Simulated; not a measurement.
# In2F6, a composed functional: a self-consistent calculation at fixed positions

Program: an electronic-structure code (development build), plane waves with its own PAW datasets. The cell is strained, with displaced atoms. It was generated, and needn't be a real material.

## Input

Lengths are in Å, energies in eV and positions fractional. Keys for the starting density, mixing and convergence are left out.

```yaml
crystal:
  lattice:
    - [5.585803, 0.002632, -0.020264]
    - [-2.790622, 4.891503, -0.104849]
    - [-2.810091, 1.512016, 4.563723]
  atoms:
    - { symbol: In, position: [0.014105, 0.980323, 0.021811] }
    - { symbol: In, position: [0.516191, 0.532541, 0.499021] }
    - { symbol: F, position: [0.86684, 0.756411, 0.732772] }
    - { symbol: F, position: [0.239158, 0.367396, 0.74333] }
    - { symbol: F, position: [0.648257, 0.118411, 0.758632] }
    - { symbol: F, position: [0.126512, 0.255855, 0.238946] }
    - { symbol: F, position: [0.738158, 0.653906, 0.240556] }
    - { symbol: F, position: [0.367936, 0.873468, 0.255962] }
kpoints:
  mp_grid: { grid: [2, 2, 2], shift: [0, 0, 0] }
magnetization:
  spin_polarized: false
scf:
  occupations: { method: fermi_dirac }
hamiltonian:
  pseudopotentials: { kind: paw }
  xc:
    exchange: pbe
    correlation: pbe
    exx: [{ coeff: 0.164, omega: 0.755 }, { coeff: 0.074 }]
basis:
  ecutwfc: 420
```

## Result

The hybrid ran on the mesh above. Its free energy and density were then corrected to a 4×4×4 mesh, by adding the change that a PBE run showed between the two meshes.

- Free energy: -16052.0696 eV per cell, -2006.5087 eV per atom (its zero depends on the PAW datasets)
- Valence electrons: 68
- k-points at the start of the run: 8
- Spin: not polarised

Electrons near each atom are the smooth valence density's integral over a sphere (radii in Å: In 1.40, F 0.96). The spheres may overlap, only waves up to 11 Å⁻¹ are summed, and the values aren't ionic charges.

| Atom | Electrons |
|---|---|
| In 1 | 11.66 |
| In 2 | 11.63 |
| F 3 | 6.80 |
| F 4 | 6.71 |
| F 5 | 6.71 |
| F 6 | 6.73 |
| F 7 | 6.77 |
| F 8 | 6.80 |

Long-wave Fourier components of the smooth valence density, as its integral over the cell times exp(-iG·r), in electrons:

| h k l | d, Å | Re | Im |
|---|---|---|---|
| 0 1 0 | 4.679 | 1.43 | 3.83 |
| 0 0 1 | 4.588 | -0.11 | -1.33 |
| 1 -1 -1 | 4.548 | 0.41 | -0.64 |
| 1 0 0 | 4.532 | 0.60 | 0.72 |
| 1 0 -1 | 4.024 | 23.8 | -1.40 |
| 1 -1 0 | 3.997 | 24.0 | 1.91 |
| 0 1 1 | 3.896 | 23.4 | -2.79 |
| 0 1 -1 | 2.881 | 8.88 | -0.54 |
| 1 1 0 | 2.816 | -1.34 | -1.81 |
| 1 -2 -1 | 2.814 | 1.88 | 1.38 |
| 2 -1 -1 | 2.793 | -2.50 | -1.78 |
| 1 -1 -2 | 2.783 | 8.98 | 1.83 |
| 1 0 1 | 2.767 | 8.31 | -1.03 |
| 1 1 -1 | 2.451 | 22.6 | 2.24 |

This state isn't known to be the ground state.
